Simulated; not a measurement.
# Mg4Tl2Li2, LDA: a self-consistent calculation at fixed positions

Program: an electronic-structure code (development build), plane waves with its own PAW datasets. The cell is strained, with displaced atoms. It was generated, and needn't be a real material.

## Input

Lengths are in Å, energies in eV and positions fractional. Keys for the starting density, mixing and convergence are left out.

```yaml
crystal:
  lattice:
    - [-3.678931, 6.811567, 3.452025]
    - [3.365178, -0.082295, 3.302861]
    - [3.371915, 3.296791, -0.089031]
  atoms:
    - { symbol: Mg, position: [0.124958, 0.363321, 0.221839] }
    - { symbol: Mg, position: [0.608973, 0.910907, 0.256686] }
    - { symbol: Mg, position: [0.369797, 0.121273, 0.732836] }
    - { symbol: Mg, position: [0.865112, 0.637212, 0.750044] }
    - { symbol: Tl, position: [0.99063, 0.055568, 0.95624] }
    - { symbol: Tl, position: [0.506062, 0.530624, 0.991564] }
    - { symbol: Li, position: [0.262469, 0.790747, 0.487926] }
    - { symbol: Li, position: [0.762949, 0.249828, 0.460379] }
kpoints:
  mp_grid: { grid: [3, 5, 5], shift: [0.5, 0.5, 0.0] }
magnetization:
  spin_polarized: false
scf:
  occupations: { method: fermi_dirac }
  lower_state_search: "off"
hamiltonian:
  pseudopotentials: { kind: paw }
  xc: lda
basis:
  ecutwfc: 420
```

## Result

- Free energy: -30304.0068 eV per cell, -3788.0009 eV per atom (its zero depends on the PAW datasets)
- Energy extrapolated to zero smearing: -30303.9782 eV per cell
- Valence electrons: 72
- k-points at the start of the run: 38
- Spin: not polarised

Electrons near each atom are the smooth valence density's integral over a sphere (radii in Å: Mg 1.40, Tl 1.40, Li 1.40). The spheres may overlap, only waves up to 11 Å⁻¹ are summed, and the values aren't ionic charges.

| Atom | Electrons |
|---|---|
| Mg 1 | 8.96 |
| Mg 2 | 8.99 |
| Mg 3 | 8.95 |
| Mg 4 | 8.98 |
| Tl 5 | 11.52 |
| Tl 6 | 11.53 |
| Li 7 | 2.67 |
| Li 8 | 2.67 |

Long-wave Fourier components of the smooth valence density, as its integral over the cell times exp(-iG·r), in electrons:

| h k l | d, Å | Re | Im |
|---|---|---|---|
| 1 0 0 | 8.079 | -0.82 | 0.63 |
| 0 1 0 | 4.054 | 2.33 | -2.69 |
| 1 0 1 | 4.048 | 1.03 | 2.77 |
| 2 0 0 | 4.040 | 13.8 | 1.17 |
| 0 1 1 | 4.032 | -5.00 | -1.18 |
| 0 0 1 | 3.935 | 13.4 | 2.27 |
| 1 -1 0 | 3.926 | 11.9 | 4.32 |
| 1 1 1 | 3.801 | 13.6 | -1.72 |
| 1 -1 -1 | 3.442 | -9.55 | 0.25 |
| 1 1 0 | 3.382 | -10.8 | -4.78 |
| 2 0 1 | 3.369 | -10.5 | -1.91 |
| 1 0 -1 | 3.182 | 1.85 | -1.80 |
| 2 -1 0 | 3.169 | 2.42 | 1.32 |
| 2 1 1 | 3.049 | -1.47 | 2.31 |

This state isn't known to be the ground state.
